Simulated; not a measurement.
# Ca2Si2I2, PBE: a self-consistent calculation at fixed positions

Program: an electronic-structure code (development build), plane waves with its own PAW datasets. The cell is a known structure type with other elements put in, then strained and with its atoms displaced. It was generated, and needn't be a real material.

## Input

Lengths are in Å, energies in eV and positions fractional. Keys for the starting density, mixing and convergence are left out.

```yaml
crystal:
  lattice:
    - [4.289344, -0.098202, -0.058572]
    - [-0.098202, 4.29411, -0.01359]
    - [-0.12864, -0.029848, 9.443087]
  atoms:
    - { symbol: Ca, position: [0.95683, 0.483749, 0.144177] }
    - { symbol: Ca, position: [0.517393, 0.998076, 0.856624] }
    - { symbol: Si, position: [0.000381, 0.027647, 0.991372] }
    - { symbol: Si, position: [0.512632, 0.512778, 0.008531] }
    - { symbol: I, position: [0.013601, 0.503453, 0.672969] }
    - { symbol: I, position: [0.499841, 0.996753, 0.321008] }
kpoints:
  mp_grid: { grid: [4, 4, 2], shift: [0.0, 0.5, 0.5] }
magnetization:
  spin_polarized: false
scf:
  occupations: { method: cold, width: 0.0789 }
  lower_state_search: "off"
hamiltonian:
  pseudopotentials: { kind: paw }
  xc: pbe
basis:
  ecutwfc: 420
```

## Result

- Free energy: -19929.3206 eV per cell, -3321.5534 eV per atom (its zero depends on the PAW datasets)
- Energy extrapolated to zero smearing: -19929.3173 eV per cell
- Valence electrons: 62
- k-points at the start of the run: 16
- Spin: not polarised

Electrons near each atom are the smooth valence density's integral over a sphere (radii in Å: Ca 1.40, Si 1.40, I 1.40). The spheres may overlap, only waves up to 11 Å⁻¹ are summed, and the values aren't ionic charges.

| Atom | Electrons |
|---|---|
| Ca 1 | 8.91 |
| Ca 2 | 8.86 |
| Si 3 | 3.34 |
| Si 4 | 3.37 |
| I 5 | 15.05 |
| I 6 | 15.05 |

Long-wave Fourier components of the smooth valence density, as its integral over the cell times exp(-iG·r), in electrons:

| h k l | d, Å | Re | Im |
|---|---|---|---|
| 0 0 1 | 9.440 | 4.12 | -0.29 |
| 0 0 2 | 4.720 | -14.7 | -0.60 |
| 0 1 0 | 4.291 | 0.01 | -0.32 |
| 1 0 0 | 4.285 | -0.26 | 1.81 |
| 1 0 -1 | 3.943 | -2.35 | -9.48 |
| 0 1 -1 | 3.917 | 1.05 | 10.3 |
| 0 1 1 | 3.896 | -0.17 | -11.9 |
| 1 0 1 | 3.862 | 1.23 | 13.9 |
| 1 0 -2 | 3.217 | 0.45 | 28.4 |
| 0 1 -2 | 3.187 | 0.03 | -29.1 |
| 0 1 2 | 3.163 | -1.23 | 28.4 |
| 0 0 3 | 3.147 | 12.4 | 1.26 |
| 1 0 2 | 3.130 | 0.83 | -27.4 |
| 1 -1 0 | 3.104 | -29.9 | 0.79 |

This state isn't known to be the ground state.
